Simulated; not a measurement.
# InS4, PBE: a self-consistent calculation at fixed positions

Program: an electronic-structure code (development build), plane waves with its own PAW datasets. The system is an isolated atom, molecule or cluster in a periodic box.

## Input

Lengths are in Å, energies in eV and positions fractional. Keys for the starting density, mixing and convergence are left out.

```yaml
crystal:
  lattice:
    - [14.038725, 0.0, 0.0]
    - [0.0, 11.908219, 0.0]
    - [0.0, 0.0, 12.487635]
  atoms:
    - { symbol: In, position: [0.481894521, 0.428687379, 0.541489794] }
    - { symbol: S, position: [0.46829422, 0.618239158, 0.635952556] }
    - { symbol: S, position: [0.49663239, 0.513708488, 0.364047444] }
    - { symbol: S, position: [0.676174883, 0.475374303, 0.583579853] }
    - { symbol: S, position: [0.323825117, 0.381760842, 0.501246962] }
kpoints:
  mp_grid: { grid: [1, 1, 1], shift: [0.0, 0.0, 0.0] }
magnetization:
  spin_polarized: false
scf:
  occupations: { method: fermi_dirac }
  lower_state_search: "off"
hamiltonian:
  pseudopotentials: { kind: paw }
  xc: pbe
basis:
  ecutwfc: 420
```

## Result

- Free energy: -9199.0146 eV per cell, -1839.8029 eV per atom (its zero depends on the PAW datasets)
- Energy extrapolated to zero smearing: -9198.7343 eV per cell
- Valence electrons: 37
- k-points at the start of the run: 1
- Spin: not polarised

Electrons near each atom are the smooth valence density's integral over a sphere (radii in Å: In 1.40, S 1.32). The spheres may overlap, only waves up to 11 Å⁻¹ are summed, and the values aren't ionic charges.

| Atom | Electrons |
|---|---|
| In 1 | 11.48 |
| S 2 | 4.87 |
| S 3 | 4.92 |
| S 4 | 4.79 |
| S 5 | 5.00 |

Long-wave Fourier components of the smooth valence density, as its integral over the cell times exp(-iG·r), in electrons:

| h k l | d, Å | Re | Im |
|---|---|---|---|
| 1 0 0 | 14.039 | -29.0 | -2.70 |
| 0 0 1 | 12.488 | -30.2 | 6.05 |
| 0 1 0 | 11.908 | -30.8 | -5.62 |
| 1 0 1 | 9.331 | 21.8 | -1.40 |
| 1 0 -1 | 9.331 | 24.6 | 6.99 |
| 1 1 0 | 9.081 | 21.9 | 3.90 |
| 1 -1 0 | 9.081 | 26.8 | -2.07 |
| 0 1 1 | 8.618 | 24.4 | 2.16 |
| 0 1 -1 | 8.618 | 25.8 | 10.9 |
| 1 1 1 | 7.345 | -14.5 | -1.78 |
| 1 1 -1 | 7.345 | -19.2 | -8.65 |
| 1 -1 1 | 7.345 | -21.5 | 4.90 |
| 1 -1 -1 | 7.345 | -22.8 | 0.84 |
| 2 0 0 | 7.019 | 14.7 | 4.79 |

This state isn't known to be the ground state.
